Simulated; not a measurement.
# SnNbRh, r2SCAN0: a self-consistent calculation at fixed positions

Program: an electronic-structure code (development build), plane waves with its own PAW datasets. The cell is strained, with displaced atoms. It was generated, and needn't be a real material.

## Input

Lengths are in Å, energies in eV and positions fractional. Keys for the starting density, mixing and convergence are left out.

```yaml
crystal:
  lattice:
    - [0.068133, 3.024968, 3.152192]
    - [3.20436, 0.023868, 3.196456]
    - [3.201866, 3.066738, 0.026363]
  atoms:
    - { symbol: Sn, position: [0.289897, 0.224093, 0.256319] }
    - { symbol: Nb, position: [0.976717, 0.998854, 0.997042] }
    - { symbol: Rh, position: [0.500092, 0.513743, 0.506102] }
kpoints:
  mp_grid: { grid: [4, 3, 3], shift: [0, 0, 0] }
magnetization:
  spin_polarized: false
scf:
  occupations: { method: fermi_dirac }
hamiltonian:
  pseudopotentials: { kind: paw }
  xc: r2scan0
basis:
  ecutwfc: 500
```

## Result

The hybrid ran on the mesh above. Its free energy and density were then corrected to a 5×5×5 mesh, by adding the change that an r2SCAN run showed between the two meshes.

- Free energy: -17013.3503 eV per cell, -5671.1168 eV per atom (its zero depends on the PAW datasets)
- Valence electrons: 44
- k-points at the start of the run: 19
- Spin: not polarised

Electrons near each atom are the smooth valence density's integral over a sphere (radii in Å: Sn 1.40, Nb 1.40, Rh 1.40). The spheres may overlap, only waves up to 11 Å⁻¹ are summed, and the values aren't ionic charges.

| Atom | Electrons |
|---|---|
| Sn 1 | 12.82 |
| Nb 2 | 11.18 |
| Rh 3 | 16.32 |

Long-wave Fourier components of the smooth valence density, as the integral over the cell of the density times exp(-iG·r), in electrons:

| h k l | d, Å | Re | Im |
|---|---|---|---|
| 1 1 1 | 3.647 | -3.13 | 12.4 |
| 0 1 0 | 3.609 | -2.75 | -8.14 |
| 0 0 1 | 3.608 | -4.71 | -8.75 |
| 1 0 0 | 3.543 | -6.75 | -7.78 |
| 0 1 1 | 3.168 | 9.67 | -2.29 |
| 1 1 0 | 3.160 | 9.58 | 0.88 |
| 1 0 1 | 3.033 | 9.54 | 3.11 |
| 1 2 1 | 2.263 | 18.4 | -0.64 |
| 1 1 2 | 2.215 | 17.9 | -1.41 |
| 1 0 -1 | 2.213 | 17.8 | -0.41 |
| 0 1 -1 | 2.195 | 17.7 | 0.77 |
| 2 1 1 | 2.182 | 17.0 | -1.77 |
| 1 -1 0 | 2.168 | 16.9 | -1.11 |
| 1 2 2 | 1.924 | -2.58 | -2.64 |

This state isn't known to be the ground state.
